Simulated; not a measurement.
# BaB6, a composed functional: a self-consistent calculation at fixed positions

Program: an electronic-structure code (development build), plane waves with its own PAW datasets. The cell matches entry 1009052 of the Crystallography Open Database, at 1.020 times its volume per atom.

## Input

Lengths are in Å, energies in eV and positions fractional. Keys for the starting density, mixing and convergence are left out.

```yaml
crystal:
  lattice:
    - [4.296781, 0.0, 0.0]
    - [0.0, 4.296781, 0.0]
    - [0.0, 0.0, 4.296781]
  atoms:
    - { symbol: Ba, position: [0.0, 0.0, 0.0] }
    - { symbol: B, position: [0.207, 0.5, 0.5] }
    - { symbol: B, position: [0.5, 0.207, 0.5] }
    - { symbol: B, position: [0.793, 0.5, 0.5] }
    - { symbol: B, position: [0.5, 0.793, 0.5] }
    - { symbol: B, position: [0.5, 0.5, 0.207] }
    - { symbol: B, position: [0.5, 0.5, 0.793] }
kpoints:
  mp_grid: { grid: [3, 3, 3], shift: [0, 0, 0] }
magnetization:
  spin_polarized: false
scf:
  occupations: { method: fermi_dirac, width: 0.0259 }
hamiltonian:
  pseudopotentials: { kind: paw }
  xc: { preset: r2scan0, exx: 0.274 }
basis:
  ecutwfc: 500
```

## Result

The hybrid ran on the mesh above. Its free energy and density were then corrected to a 4×4×4 mesh, by adding the change that an r2SCAN run showed between the two meshes.

- Free energy: -6907.3581 eV per cell, -986.7654 eV per atom (its zero depends on the PAW datasets)
- Valence electrons: 28
- k-points at the start of the run: 4
- Spin: not polarised

Electrons near each atom are the smooth valence density's integral over a sphere (radii in Å: Ba 1.40, B 1.15). The spheres may overlap, only waves up to 11 Å⁻¹ are summed, and the values aren't ionic charges.

| Atom | Electrons |
|---|---|
| Ba 1 | 7.40 |
| B 2 | 3.41 |
| B 3 | 3.41 |
| B 4 | 3.41 |
| B 5 | 3.41 |
| B 6 | 3.41 |
| B 7 | 3.41 |

Long-wave Fourier components of the smooth valence density, as its integral over the cell times exp(-iG·r), in electrons:

| h k l | d, Å | Re | Im |
|---|---|---|---|
| 0 0 1 | 4.297 | -1.64 | 0.00 |
| 0 1 0 | 4.297 | -1.64 | 0.00 |
| 1 0 0 | 4.297 | -1.64 | 0.00 |
| 0 1 1 | 3.038 | 4.82 | 0.00 |
| 0 1 -1 | 3.038 | 4.82 | 0.00 |
| 1 0 1 | 3.038 | 4.82 | 0.00 |
| 1 0 -1 | 3.038 | 4.82 | 0.00 |
| 1 1 0 | 3.038 | 4.82 | 0.00 |
| 1 -1 0 | 3.038 | 4.82 | 0.00 |
| 1 1 1 | 2.481 | 3.90 | 0.00 |
| 1 1 -1 | 2.481 | 3.90 | 0.00 |
| 1 -1 1 | 2.481 | 3.90 | 0.00 |
| 1 -1 -1 | 2.481 | 3.90 | 0.00 |
| 0 0 2 | 2.148 | 2.77 | 0.00 |

This state isn't known to be the ground state.
